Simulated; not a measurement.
# Si2O8Co4, PBE +U: a self-consistent calculation at fixed positions

Program: an electronic-structure code (development build), plane waves with its own PAW datasets. The cell is a slab in vacuum. It was generated, and needn't be a real material.

## Input

Lengths are in Å, energies in eV and positions fractional. Keys for the starting density, mixing and convergence are left out.

```yaml
crystal:
  lattice:
    - [5.813498, 0.0, 0.0]
    - [2.923589, -5.013792, 0.0]
    - [0.0, 0.0, 21.3108356]
  atoms:
    - { symbol: Si, position: [0.330782, 0.278699, 0.60114187], spin: 1.58 }
    - { symbol: Si, position: [0.279415, 0.318579, 0.43208548], spin: 1.58 }
    - { symbol: O, position: [0.483419, 0.488239, 0.46369066], spin: 1.58 }
    - { symbol: O, position: [0.990886, 0.007605, 0.46314513], spin: 1.58 }
    - { symbol: O, position: [0.960057, 0.469463, 0.45277016], spin: 1.58 }
    - { symbol: O, position: [0.150876, 0.627265, 0.57365512], spin: 1.58 }
    - { symbol: O, position: [0.658725, 0.629091, 0.57825003], spin: 1.58 }
    - { symbol: O, position: [0.161335, 0.152348, 0.56960195], spin: 1.58 }
    - { symbol: O, position: [0.482191, 0.999115, 0.44184663], spin: 1.58 }
    - { symbol: O, position: [0.630948, 0.121183, 0.56847447], spin: 1.58 }
    - { symbol: Co, position: [0.841623, 0.767538, 0.50755929], spin: 1.58 }
    - { symbol: Co, position: [0.710727, 0.620523, 0.39885813], spin: 1.58 }
    - { symbol: Co, position: [0.310979, 0.825354, 0.5059098], spin: 1.58 }
    - { symbol: Co, position: [0.812968, 0.293798, 0.51580904], spin: 1.58 }
kpoints:
  mp_grid: { grid: [4, 4, 1], shift: [0.5, 0.5, 0.0] }
magnetization:
  spin_polarized: true
scf:
  occupations: { method: fermi_dirac }
  lower_state_search: "off"
hamiltonian:
  pseudopotentials: { kind: paw }
  xc: pbe
  hubbard:
    projectors: all-electron-ortho-atomic
    sites: [{ species: Co, l: d, u_eff: 1.16 }]
efield:
  axis: 3
  dipole_correction: true
  amplitude: 0.045
basis:
  ecutwfc: 420
```

## Result

- Free energy: -26302.8809 eV per cell, -1878.7772 eV per atom (its zero depends on the PAW datasets)
- Valence electrons: 124
- Spin: collinear
- Total spin moment of the cell: about 11.2 μB

Electrons near each atom are the smooth valence density's integral over a sphere (radii in Å: Si 1.40, O 0.95, Co 1.39). The spheres may overlap, only waves up to 11 Å⁻¹ are summed, and the values aren't ionic charges. The spin moments are the program's own, from other spheres that don't overlap.

| Atom | Electrons | Spin moment, μB |
|---|---|---|
| Si 1 | 5.07 | -0.01 |
| Si 2 | 4.90 | -0.03 |
| O 3 | 5.64 | 0.09 |
| O 4 | 5.65 | 0.31 |
| O 5 | 5.96 | 0.06 |
| O 6 | 5.57 | 0.21 |
| O 7 | 5.37 | 0.51 |
| O 8 | 5.75 | 0.07 |
| O 9 | 5.76 | 0.06 |
| O 10 | 5.71 | 0.10 |
| Co 11 | 16.45 | 2.45 |
| Co 12 | 16.78 | 1.77 |
| Co 13 | 16.74 | 2.38 |
| Co 14 | 16.88 | 2.28 |

Long-wave Fourier components of the smooth valence density, as the integral over the cell of the density times exp(-iG·r), in electrons:

| h k l | d, Å | Re | Im |
|---|---|---|---|
| 0 0 1 | 21.311 | -115 | -2.24 |
| 0 0 2 | 10.655 | 91.4 | 2.73 |
| 0 0 3 | 7.104 | -60.8 | -0.70 |
| 0 0 4 | 5.328 | 32.4 | -3.30 |
| 1 1 0 | 5.037 | -2.80 | -22.6 |
| 1 0 0 | 5.022 | 2.49 | 22.6 |
| 0 1 0 | 5.014 | -8.06 | 17.6 |
| 1 1 1 | 4.902 | -7.32 | 25.2 |
| 1 1 -1 | 4.902 | 8.06 | 15.3 |
| 1 0 1 | 4.888 | 3.86 | -17.7 |
| 1 0 -1 | 4.888 | -11.0 | -22.8 |
| 0 1 1 | 4.880 | 11.6 | -10.6 |
| 0 1 -1 | 4.880 | -0.26 | -21.8 |
| 1 1 2 | 4.554 | 17.9 | -22.2 |

This state isn't known to be the ground state.
